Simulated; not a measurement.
# U2N2, PBE: a self-consistent calculation at fixed positions

Program: an electronic-structure code (development build), plane waves with its own PAW datasets. The cell is a known structure type with other elements put in, at an estimated volume. It was generated, and needn't be a real material.

## Input

Lengths are in Å, energies in eV and positions fractional. Keys for the starting density, mixing and convergence are left out.

```yaml
crystal:
  lattice:
    - [5.16475845, 2.58237923, 2.58237923]
    - [2.58237923, 5.16475845, 2.58237923]
    - [2.58237923, 2.58237923, 5.16475845]
  atoms:
    - { symbol: U, position: [0.0, 0.0, 0.0], spin: 2.0 }
    - { symbol: U, position: [0.5, 0.5, 0.5], spin: 2.0 }
    - { symbol: "N", position: [0.25, 0.25, 0.25] }
    - { symbol: "N", position: [0.75, 0.75, 0.75] }
kpoints:
  mp_grid: { grid: [6, 6, 6], shift: [0.0, 0.0, 0.0] }
magnetization:
  spin_polarized: true
scf:
  occupations: { method: fermi_dirac, width: 0.0131 }
hamiltonian:
  pseudopotentials: { kind: paw }
  xc: pbe
basis:
  ecutwfc: 420
```

## Result

- Free energy: -28953.2218 eV per cell, -7238.3055 eV per atom (its zero depends on the PAW datasets)
- Energy extrapolated to zero smearing: -28953.2196 eV per cell
- Valence electrons: 38
- k-points at the start of the run: 32
- Spin: collinear
- Total spin moment of the cell: about 3.9 μB

Electrons near each atom are the smooth valence density's integral over a sphere (radii in Å: U 1.40, N 1.02). The spheres may overlap, only waves up to 11 Å⁻¹ are summed, and the values aren't ionic charges. The spin moments are the program's own, from other spheres that don't overlap.

| Atom | Electrons | Spin moment, μB |
|---|---|---|
| U 1 | 10.84 | 1.64 |
| U 2 | 10.84 | 1.64 |
| N 3 | 4.74 | -0.12 |
| N 4 | 4.74 | -0.12 |

Long-wave Fourier components of the smooth valence density, as the integral over the cell of the density times exp(-iG·r), in electrons:

| h k l | d, Å | Re | Im |
|---|---|---|---|
| 2 2 2 | 2.982 | 3.98 | 0.00 |
| 0 1 1 | 2.982 | 3.97 | 0.00 |
| 1 0 1 | 2.982 | 3.97 | 0.00 |
| 1 1 0 | 2.982 | 3.97 | 0.00 |
| 1 1 2 | 2.582 | 14.1 | 0.00 |
| 1 2 1 | 2.582 | 14.1 | 0.00 |
| 2 1 1 | 2.582 | 14.1 | 0.00 |
| 2 3 3 | 1.826 | 6.12 | 0.00 |
| 3 3 2 | 1.826 | 6.12 | 0.00 |
| 3 2 3 | 1.826 | 6.12 | 0.00 |
| 0 1 -1 | 1.826 | 6.11 | 0.00 |
| 1 0 -1 | 1.826 | 6.11 | 0.00 |
| 1 -1 0 | 1.826 | 6.11 | 0.00 |
| 3 4 3 | 1.557 | -1.23 | 0.00 |

This state isn't known to be the ground state. An open f shell has many self-consistent states, and a run often ends in a higher one.
